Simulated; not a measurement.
# Cu2K2O4, r2SCAN: a self-consistent calculation at fixed positions

Program: an electronic-structure code (development build), plane waves with its own PAW datasets. The cell matches entry 1530993 of the Crystallography Open Database, at 1.025 times its volume per atom.

## Input

Lengths are in Å, energies in eV and positions fractional. Keys for the starting density, mixing and convergence are left out.

```yaml
crystal:
  lattice:
    - [2.20531176, 5.89712967, 0.0]
    - [2.20531176, -5.89712967, 0.0]
    - [0.0, 0.0, -5.46110803]
  atoms:
    - { symbol: Cu, position: [0.0059, 0.9941, 0.75] }
    - { symbol: Cu, position: [0.9941, 0.0059, 0.25] }
    - { symbol: K, position: [0.3005, 0.6995, 0.75] }
    - { symbol: K, position: [0.6995, 0.3005, 0.25] }
    - { symbol: O, position: [0.1049, 0.8951, 0.0] }
    - { symbol: O, position: [0.8951, 0.1049, 0.5] }
    - { symbol: O, position: [0.8951, 0.1049, 0.0] }
    - { symbol: O, position: [0.1049, 0.8951, 0.5] }
kpoints:
  mp_grid: { grid: [4, 4, 4], shift: [0.0, 0.0, 0.0] }
magnetization:
  spin_polarized: true
scf:
  occupations: { method: fermi_dirac }
hamiltonian:
  pseudopotentials: { kind: paw }
  xc: r2scan
basis:
  ecutwfc: 500
```

## Result

- Free energy: -18620.4925 eV per cell, -2327.5616 eV per atom (its zero depends on the PAW datasets)
- Energy extrapolated to zero smearing: -18620.4914 eV per cell
- Valence electrons: 80
- k-points at the start of the run: 21
- Spin: collinear, with every site's spin moment under 0.01 μB

Electrons near each atom are the smooth valence density's integral over a sphere (radii in Å: Cu 1.40, K 1.40, O 0.95). The spheres may overlap, only waves up to 11 Å⁻¹ are summed, and the values aren't ionic charges.

| Atom | Electrons |
|---|---|
| Cu 1 | 19.77 |
| Cu 2 | 19.77 |
| K 3 | 7.85 |
| K 4 | 7.85 |
| O 5 | 5.65 |
| O 6 | 5.65 |
| O 7 | 5.65 |
| O 8 | 5.65 |

Long-wave Fourier components of the smooth valence density, as its integral over the cell times exp(-iG·r), in electrons:

| h k l | d, Å | Re | Im |
|---|---|---|---|
| 1 -1 0 | 5.897 | 28.4 | 0.00 |
| 0 1 0 | 4.131 | 44.8 | 0.00 |
| 1 0 0 | 4.131 | 44.8 | 0.00 |
| 1 -1 1 | 4.007 | -5.07 | 0.00 |
| 1 -1 -1 | 4.007 | 5.07 | 0.00 |
| 0 1 1 | 3.295 | -11.6 | 0.00 |
| 0 1 -1 | 3.295 | 11.6 | 0.00 |
| 1 0 1 | 3.295 | 11.6 | 0.00 |
| 1 0 -1 | 3.295 | -11.6 | 0.00 |
| 2 -2 0 | 2.949 | 15.3 | 0.00 |
| 1 -2 0 | 2.935 | 29.3 | 0.00 |
| 2 -1 0 | 2.935 | 29.3 | 0.00 |
| 0 0 2 | 2.731 | -19.8 | 0.00 |
| 2 -2 1 | 2.595 | 12.3 | 0.00 |

This state isn't known to be the ground state.
